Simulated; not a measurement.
# Mn8Se8, PBE +U: a self-consistent calculation at fixed positions

Program: an electronic-structure code (development build), plane waves with its own PAW datasets. The cell is a slab in vacuum. It was generated, and needn't be a real material.

## Input

Lengths are in Å, energies in eV and positions fractional. Keys for the starting density, mixing and convergence are left out.

```yaml
crystal:
  lattice:
    - [3.772138, 0.0, 0.0]
    - [0.01344, -3.775282, 0.0]
    - [0.0, 0.0, 35.80454509]
  atoms:
    - { symbol: Mn, position: [0.775863, 0.29554, 0.23740003], spin: 4.5 }
    - { symbol: Mn, position: [0.287854, 0.825749, 0.31503113], spin: -4.5 }
    - { symbol: Mn, position: [0.842606, 0.238194, 0.39754697], spin: 4.5 }
    - { symbol: Mn, position: [0.315875, 0.634664, 0.47018566], spin: -4.5 }
    - { symbol: Mn, position: [0.681493, 0.206076, 0.53619201], spin: 4.5 }
    - { symbol: Mn, position: [0.358545, 0.829949, 0.61298906], spin: -4.5 }
    - { symbol: Mn, position: [0.672049, 0.332813, 0.68288798], spin: 4.5 }
    - { symbol: Mn, position: [0.158651, 0.719041, 0.76259997], spin: -4.5 }
    - { symbol: Se, position: [0.276771, 0.754736, 0.24043889] }
    - { symbol: Se, position: [0.729213, 0.26703, 0.32006115] }
    - { symbol: Se, position: [0.26405, 0.644188, 0.39452862] }
    - { symbol: Se, position: [0.7065, 0.266132, 0.46743736] }
    - { symbol: Se, position: [0.299993, 0.693219, 0.54492831] }
    - { symbol: Se, position: [0.777749, 0.225868, 0.61139784] }
    - { symbol: Se, position: [0.214706, 0.716142, 0.69270532] }
    - { symbol: Se, position: [0.733881, 0.150224, 0.75846213] }
kpoints:
  mp_grid: { grid: [5, 5, 1], shift: [0.5, 0.0, 0.0] }
magnetization:
  spin_polarized: true
scf:
  occupations: { method: fermi_dirac, width: 0.0567 }
  lower_state_search: "off"
hamiltonian:
  pseudopotentials: { kind: paw }
  xc: pbe
  hubbard:
    projectors: all-electron-ortho-atomic
    sites: [{ species: Mn, l: d, u_eff: 6.96 }]
efield:
  axis: 3
  dipole_correction: true
basis:
  ecutwfc: 420
```

## Result

- Free energy: -74932.3802 eV per cell, -4683.2738 eV per atom (its zero depends on the PAW datasets)
- Energy extrapolated to zero smearing: -74932.3771 eV per cell
- Valence electrons: 248
- k-points at the start of the run: 13
- Spin: collinear

Electrons near each atom are the smooth valence density's integral over a sphere (radii in Å: Mn 1.40, Se 1.40). The spheres may overlap, only waves up to 11 Å⁻¹ are summed, and the values aren't ionic charges. The spin moments are the program's own, from other spheres that don't overlap.

| Atom | Electrons | Spin moment, μB |
|---|---|---|
| Mn 1 | 13.77 | 4.55 |
| Mn 2 | 13.92 | -4.37 |
| Mn 3 | 14.12 | 4.20 |
| Mn 4 | 14.42 | -3.93 |
| Mn 5 | 14.14 | 4.30 |
| Mn 6 | 14.20 | -4.15 |
| Mn 7 | 14.09 | 4.25 |
| Mn 8 | 14.00 | -4.27 |
| Se 9 | 15.19 | 0.00 |
| Se 10 | 15.26 | 0.00 |
| Se 11 | 15.36 | 0.00 |
| Se 12 | 15.70 | -0.01 |
| Se 13 | 15.41 | 0.01 |
| Se 14 | 15.45 | -0.01 |
| Se 15 | 15.38 | 0.01 |
| Se 16 | 15.25 | 0.02 |

Long-wave Fourier components of the smooth valence density, as its integral over the cell times exp(-iG·r), in electrons:

| h k l | d, Å | Re | Im |
|---|---|---|---|
| 0 0 1 | 35.804 | -129 | 3.45 |
| 0 0 2 | 17.902 | -34.7 | -2.61 |
| 0 0 3 | 11.935 | 24.7 | -0.98 |
| 0 0 4 | 8.951 | 35.9 | 1.77 |
| 0 0 5 | 7.161 | -0.81 | 1.09 |
| 0 0 6 | 5.967 | -30.0 | -1.51 |
| 0 0 7 | 5.115 | -10.9 | -2.75 |
| 0 0 8 | 4.476 | 16.0 | 4.26 |
| 0 0 9 | 3.978 | 25.2 | 1.90 |
| 0 1 0 | 3.775 | -11.7 | -4.45 |
| 1 0 0 | 3.772 | -18.9 | 1.60 |
| 0 1 1 | 3.755 | 6.49 | 14.6 |
| 0 1 -1 | 3.755 | 16.2 | 0.83 |
| 1 0 1 | 3.751 | 16.0 | -1.68 |

This state isn't known to be the ground state.
